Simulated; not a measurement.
# SiO4, a composed functional: a self-consistent calculation at fixed positions

Program: an electronic-structure code (development build), plane waves with its own PAW datasets. The system is an isolated atom, molecule or cluster in a periodic box.

## Input

Lengths are in Å, energies in eV and positions fractional. Keys for the starting density, mixing and convergence are left out.

```yaml
crystal:
  lattice:
    - [10.368578, 0.0, 0.0]
    - [0.0, 10.227366, 0.0]
    - [0.0, 0.0, 10.105014]
  atoms:
    - { symbol: Si, position: [0.505304567, 0.467569659, 0.539543488] }
    - { symbol: O, position: [0.383106541, 0.43903606, 0.606901077] }
    - { symbol: O, position: [0.616893459, 0.388396187, 0.594850891] }
    - { symbol: O, position: [0.534811633, 0.611603813, 0.551554468] }
    - { symbol: O, position: [0.492462148, 0.431792499, 0.393098923] }
kpoints:
  mp_grid: { grid: [1, 1, 1], shift: [0, 0, 0] }
magnetization:
  spin_polarized: false
scf:
  occupations: { method: fermi_dirac }
hamiltonian:
  pseudopotentials: { kind: paw }
  xc: { exchange: pbesol, correlation: pbesol, exx: { coeff: 0.146 } }
basis:
  ecutwfc: 420
```

## Result

- Free energy: -2859.1288 eV per cell, -571.8258 eV per atom (its zero depends on the PAW datasets)
- Valence electrons: 28
- k-points at the start of the run: 1
- Spin: not polarised

Electrons near each atom are the smooth valence density's integral over a sphere (radii in Å: Si 1.40, O 0.95). The spheres may overlap, only waves up to 11 Å⁻¹ are summed, and the values aren't ionic charges.

| Atom | Electrons |
|---|---|
| Si 1 | 9.70 |
| O 2 | 5.61 |
| O 3 | 5.55 |
| O 4 | 5.56 |
| O 5 | 5.53 |

Long-wave Fourier components of the smooth valence density, as its integral over the cell times exp(-iG·r), in electrons:

| h k l | d, Å | Re | Im |
|---|---|---|---|
| 1 0 0 | 10.369 | -23.7 | 1.11 |
| 0 1 0 | 10.227 | -23.0 | -5.33 |
| 0 0 1 | 10.105 | -22.8 | 6.01 |
| 1 1 0 | 7.281 | 19.6 | 3.53 |
| 1 -1 0 | 7.281 | 19.4 | -3.81 |
| 1 0 1 | 7.237 | 19.0 | -5.18 |
| 1 0 -1 | 7.237 | 19.8 | 2.70 |
| 0 1 1 | 7.188 | 19.6 | -0.97 |
| 0 1 -1 | 7.188 | 17.8 | 8.26 |
| 1 1 1 | 5.907 | -16.1 | 1.27 |
| 1 1 -1 | 5.907 | -15.9 | -5.20 |
| 1 -1 1 | 5.907 | -15.9 | 5.39 |
| 1 -1 -1 | 5.907 | -15.7 | 0.16 |
| 2 0 0 | 5.184 | 13.7 | -1.95 |

A later search on this cell and these settings reached a state 52 meV per atom lower, so the state above isn't the ground state.
